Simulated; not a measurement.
# O4Ta4N4, r2SCAN: a self-consistent calculation at fixed positions

Program: an electronic-structure code (development build), plane waves with its own PAW datasets. The cell is a slab in vacuum. It was generated, and needn't be a real material.

## Input

Lengths are in Å, energies in eV and positions fractional. Keys for the starting density, mixing and convergence are left out.

```yaml
crystal:
  lattice:
    - [3.8567, 0.0, 0.0]
    - [0.037008, -6.751764, 0.0]
    - [0.0, 0.0, 18.788677]
  atoms:
    - { symbol: O, position: [0.00926, 0.868364, 0.088995] }
    - { symbol: O, position: [0.502603, 0.434327, 0.245778] }
    - { symbol: O, position: [0.007239, 0.720114, 0.24198] }
    - { symbol: O, position: [0.502487, 0.586739, 0.092929] }
    - { symbol: Ta, position: [0.498652, 0.857756, 0.068058] }
    - { symbol: Ta, position: [0.016045, 0.449553, 0.263907] }
    - { symbol: Ta, position: [0.006508, 0.000499, 0.207386] }
    - { symbol: Ta, position: [0.513474, 0.307837, 0.126303] }
    - { symbol: "N", position: [0.500461, 0.008699, 0.17412] }
    - { symbol: "N", position: [0.996406, 0.294263, 0.161506] }
    - { symbol: "N", position: [0.02389, 0.129452, 0.296276] }
    - { symbol: "N", position: [0.495398, 0.160903, 0.033573] }
kpoints:
  mp_grid: { grid: [5, 3, 1], shift: [0.5, 0.5, 0.0] }
magnetization:
  spin_polarized: false
scf:
  occupations: { method: fermi_dirac }
  lower_state_search: "off"
hamiltonian:
  pseudopotentials: { kind: paw }
  xc: r2scan
basis:
  ecutwfc: 500
```

## Result

- Free energy: -43598.9714 eV per cell, -3633.2476 eV per atom (its zero depends on the PAW datasets)
- Energy extrapolated to zero smearing: -43598.9713 eV per cell
- Valence electrons: 96
- k-points at the start of the run: 8
- Spin: not polarised

Electrons near each atom are the smooth valence density's integral over a sphere (radii in Å: O 0.95, Ta 1.40, N 1.02). The spheres may overlap, only waves up to 11 Å⁻¹ are summed, and the values aren't ionic charges.

| Atom | Electrons |
|---|---|
| O 1 | 5.83 |
| O 2 | 5.84 |
| O 3 | 5.81 |
| O 4 | 5.81 |
| Ta 5 | 11.55 |
| Ta 6 | 11.58 |
| Ta 7 | 11.82 |
| Ta 8 | 11.58 |
| N 9 | 5.11 |
| N 10 | 5.14 |
| N 11 | 4.82 |
| N 12 | 4.75 |

Long-wave Fourier components of the smooth valence density, as the integral over the cell of the density times exp(-iG·r), in electrons:

| h k l | d, Å | Re | Im |
|---|---|---|---|
| 0 0 1 | 18.789 | 41.5 | -72.0 |
| 0 0 2 | 9.394 | -25.7 | -44.0 |
| 0 1 0 | 6.752 | 5.70 | -7.26 |
| 0 1 1 | 6.354 | 0.90 | 1.09 |
| 0 1 -1 | 6.354 | 17.0 | 1.74 |
| 0 0 3 | 6.263 | -14.5 | 0.62 |
| 0 1 2 | 5.483 | 8.25 | 0.96 |
| 0 1 -2 | 5.483 | 8.14 | 17.3 |
| 0 0 4 | 4.697 | 6.75 | -10.1 |
| 0 1 3 | 4.592 | 4.23 | -4.40 |
| 0 1 -3 | 4.592 | -9.42 | 13.6 |
| 1 0 0 | 3.857 | -0.06 | -1.54 |
| 0 1 4 | 3.856 | 3.64 | 4.80 |
| 0 1 -4 | 3.856 | -11.9 | -1.16 |

This state isn't known to be the ground state.
